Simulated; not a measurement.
# Mn4Si3CrN8, a composed functional: a self-consistent calculation at fixed positions

Program: an electronic-structure code (development build), plane waves with its own PAW datasets. The cell is a crystal's, with a point defect. It was generated, and needn't be a real material.

## Input

Lengths are in Å, energies in eV and positions fractional. Keys for the starting density, mixing and convergence are left out.

```yaml
crystal:
  lattice:
    - [5.223437, 0.071499, -0.02185]
    - [0.088706, 6.541111, -0.014942]
    - [-0.021109, -0.011635, 5.218358]
  atoms:
    - { symbol: Mn, position: [0.058484, 0.612317, 0.993712] }
    - { symbol: Mn, position: [0.94466, 0.372351, 0.50606] }
    - { symbol: Mn, position: [0.427728, 0.128486, 0.488904] }
    - { symbol: Mn, position: [0.584804, 0.848958, 0.025543] }
    - { symbol: Si, position: [0.073271, 0.139728, 0.011891] }
    - { symbol: Cr, position: [0.938577, 0.870744, 0.482985] }
    - { symbol: Si, position: [0.434673, 0.616255, 0.498697] }
    - { symbol: Si, position: [0.576633, 0.364207, 0.002425] }
    - { symbol: "N", position: [0.051495, 0.130904, 0.335358] }
    - { symbol: "N", position: [0.962532, 0.927937, 0.807319] }
    - { symbol: "N", position: [0.456812, 0.606317, 0.822524] }
    - { symbol: "N", position: [0.543007, 0.422541, 0.360578] }
    - { symbol: "N", position: [0.101387, 0.669614, 0.407437] }
    - { symbol: "N", position: [0.895377, 0.347461, 0.900403] }
    - { symbol: "N", position: [0.380623, 0.189585, 0.936668] }
    - { symbol: "N", position: [0.604538, 0.830296, 0.431232] }
kpoints:
  mp_grid: { grid: [4, 3, 4], shift: [0.5, 0.0, 0.5] }
magnetization:
  spin_polarized: false
scf:
  occupations: { method: fermi_dirac }
  lower_state_search: "off"
hamiltonian:
  pseudopotentials: { kind: paw }
  xc:
    exchange: { pbe: { weight: 1.0, kappa: 0.584, mu: 0.1655 } }
    correlation: lyp
basis:
  ecutwfc: 420
```

## Result

- Free energy: -23792.6531 eV per cell, -1487.0408 eV per atom (its zero depends on the PAW datasets)
- Energy extrapolated to zero smearing: -23792.3023 eV per cell
- Valence electrons: 126
- k-points at the start of the run: 24
- Spin: not polarised

Electrons near each atom are the smooth valence density's integral over a sphere (radii in Å: Mn 1.40, Si 1.40, Cr 1.40, N 1.02). The spheres may overlap, only waves up to 11 Å⁻¹ are summed, and the values aren't ionic charges.

| Atom | Electrons |
|---|---|
| Mn 1 | 14.39 |
| Mn 2 | 14.70 |
| Mn 3 | 14.34 |
| Mn 4 | 14.33 |
| Si 5 | 5.67 |
| Cr 6 | 15.56 |
| Si 7 | 6.26 |
| Si 8 | 5.31 |
| N 9 | 5.12 |
| N 10 | 4.97 |
| N 11 | 5.06 |
| N 12 | 5.18 |
| N 13 | 5.25 |
| N 14 | 5.20 |
| N 15 | 5.22 |
| N 16 | 5.11 |

Long-wave Fourier components of the smooth valence density, as its integral over the cell times exp(-iG·r), in electrons:

| h k l | d, Å | Re | Im |
|---|---|---|---|
| 0 1 0 | 6.539 | 2.51 | 6.25 |
| 1 0 0 | 5.222 | 10.5 | 3.58 |
| 0 0 1 | 5.218 | -11.2 | -2.53 |
| 1 1 0 | 4.136 | -19.2 | 5.58 |
| 0 1 -1 | 4.087 | -8.84 | 17.7 |
| 0 1 1 | 4.070 | -7.56 | 12.0 |
| 1 -1 0 | 4.027 | -6.36 | -0.78 |
| 1 0 -1 | 3.706 | -7.60 | -3.64 |
| 1 0 1 | 3.676 | -7.25 | 0.77 |
| 0 2 0 | 3.270 | -6.45 | 7.73 |
| 1 1 -1 | 3.256 | -4.83 | -2.98 |
| 1 1 1 | 3.227 | -4.49 | 3.26 |
| 1 -1 -1 | 3.194 | -6.14 | 13.2 |
| 1 -1 1 | 3.183 | -7.01 | 11.3 |

This state isn't known to be the ground state.
